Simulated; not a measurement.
# Au3In3La3, PBE: a self-consistent calculation at fixed positions

Program: an electronic-structure code (development build), plane waves with its own PAW datasets. The cell matches entry 1510189 of the Crystallography Open Database, at 1.016 times its volume per atom.

## Input

Lengths are in Å, energies in eV and positions fractional. Keys for the starting density, mixing and convergence are left out.

```yaml
crystal:
  lattice:
    - [7.767202, 0.0, 0.0]
    - [-3.883601, 6.726596, 0.0]
    - [0.0, 0.0, 4.33745]
  atoms:
    - { symbol: Au, position: [0.0, 0.0, 0.5] }
    - { symbol: In, position: [0.245, 0.0, 0.0] }
    - { symbol: In, position: [0.755, 0.755, 0.0] }
    - { symbol: In, position: [0.0, 0.245, 0.0] }
    - { symbol: Au, position: [0.3333, 0.6667, 0.0] }
    - { symbol: Au, position: [0.6667, 0.3333, 0.0] }
    - { symbol: La, position: [0.585, 0.0, 0.5] }
    - { symbol: La, position: [0.415, 0.415, 0.5] }
    - { symbol: La, position: [0.0, 0.585, 0.5] }
kpoints:
  mp_grid: { grid: [3, 3, 4], shift: [0.0, 0.0, 0.0] }
magnetization:
  spin_polarized: false
scf:
  occupations: { method: fermi_dirac }
  lower_state_search: "off"
hamiltonian:
  pseudopotentials: { kind: paw }
  xc: pbe
basis:
  ecutwfc: 420
```

## Result

- Free energy: -74998.6753 eV per cell, -8333.1861 eV per atom (its zero depends on the PAW datasets)
- Energy extrapolated to zero smearing: -74998.5780 eV per cell
- Valence electrons: 129
- k-points at the start of the run: 12
- Spin: not polarised

Electrons near each atom are the smooth valence density's integral over a sphere (radii in Å: Au 1.40, In 1.40, La 1.40). The spheres may overlap, only waves up to 11 Å⁻¹ are summed, and the values aren't ionic charges.

| Atom | Electrons |
|---|---|
| Au 1 | 17.92 |
| In 2 | 11.52 |
| In 3 | 11.52 |
| In 4 | 11.52 |
| Au 5 | 17.90 |
| Au 6 | 17.90 |
| La 7 | 8.20 |
| La 8 | 8.20 |
| La 9 | 8.20 |

Long-wave Fourier components of the smooth valence density, as its integral over the cell times exp(-iG·r), in electrons:

| h k l | d, Å | Re | Im |
|---|---|---|---|
| 1 0 0 | 6.727 | 5.90 | 0.00 |
| 0 1 0 | 6.727 | 5.90 | 0.00 |
| 1 -1 0 | 6.727 | 5.88 | 0.00 |
| 0 0 1 | 4.337 | 24.9 | 0.00 |
| 1 1 0 | 3.884 | 26.6 | -6.90 |
| 1 -2 0 | 3.884 | 26.6 | -6.90 |
| 2 -1 0 | 3.884 | 26.6 | 6.90 |
| 1 0 1 | 3.645 | -14.0 | 0.00 |
| 1 0 -1 | 3.645 | -14.0 | 0.00 |
| 0 1 1 | 3.645 | -14.0 | 0.00 |
| 0 1 -1 | 3.645 | -14.0 | 0.00 |
| 1 -1 1 | 3.645 | -14.0 | 0.00 |
| 1 -1 -1 | 3.645 | -14.0 | 0.00 |
| 2 0 0 | 3.363 | 0.98 | 0.00 |

This state isn't known to be the ground state.
